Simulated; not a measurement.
# ScH4, PBE: a self-consistent calculation at fixed positions

Program: an electronic-structure code (development build), plane waves with its own PAW datasets. The cell is a crystal's, with a point defect. It was generated, and needn't be a real material.

## Input

Lengths are in Å, energies in eV and positions fractional. Keys for the starting density, mixing and convergence are left out.

```yaml
crystal:
  lattice:
    - [-2.470449, 0.054312, 2.401333]
    - [2.466501, 0.00197, 2.397384]
    - [-0.052341, 4.847892, 0.056282]
  atoms:
    - { symbol: Sc, position: [0.027113, 0.953273, 0.95663] }
    - { symbol: H, position: [0.997903, 0.54209, 0.267162] }
    - { symbol: H, position: [0.481099, 0.974798, 0.684551] }
    - { symbol: H, position: [0.999916, 0.478017, 0.749913] }
    - { symbol: H, position: [0.480135, 0.974049, 0.181224] }
kpoints:
  mp_grid: { grid: [5, 5, 4], shift: [0.0, 0.5, 0.0] }
magnetization:
  spin_polarized: false
scf:
  occupations: { method: cold, width: 0.0115 }
  lower_state_search: "off"
hamiltonian:
  pseudopotentials: { kind: paw }
  xc: pbe
basis:
  ecutwfc: 420
```

## Result

- Free energy: -2197.8734 eV per cell, -439.5747 eV per atom (its zero depends on the PAW datasets)
- Energy extrapolated to zero smearing: -2197.8734 eV per cell
- Valence electrons: 15
- k-points at the start of the run: 51
- Spin: not polarised

Electrons near each atom are the smooth valence density's integral over a sphere (radii in Å: Sc 1.40, H 0.66). The spheres may overlap, only waves up to 11 Å⁻¹ are summed, and the values aren't ionic charges.

| Atom | Electrons |
|---|---|
| Sc 1 | 9.48 |
| H 2 | 0.56 |
| H 3 | 0.58 |
| H 4 | 0.64 |
| H 5 | 0.61 |

Long-wave Fourier components of the smooth valence density, as its integral over the cell times exp(-iG·r), in electrons:

| h k l | d, Å | Re | Im |
|---|---|---|---|
| 0 0 1 | 4.846 | 8.06 | 2.30 |
| 1 0 0 | 3.442 | 6.77 | -1.37 |
| 0 1 0 | 3.438 | 6.55 | 2.36 |
| 1 0 1 | 2.849 | 5.95 | 0.65 |
| 0 1 1 | 2.807 | 5.43 | 3.15 |
| 0 1 -1 | 2.802 | 5.75 | 0.17 |
| 1 0 -1 | 2.765 | 5.25 | -2.55 |
| 1 -1 0 | 2.468 | 2.27 | -2.38 |
| 0 0 2 | 2.423 | 2.51 | 1.97 |
| 1 1 0 | 2.399 | 2.78 | 0.36 |
| 1 -1 1 | 2.219 | 4.24 | -0.97 |
| 1 -1 -1 | 2.180 | 3.49 | -2.97 |
| 1 1 1 | 2.170 | 4.30 | 1.63 |
| 1 1 -1 | 2.130 | 4.07 | -0.60 |

This state isn't known to be the ground state.
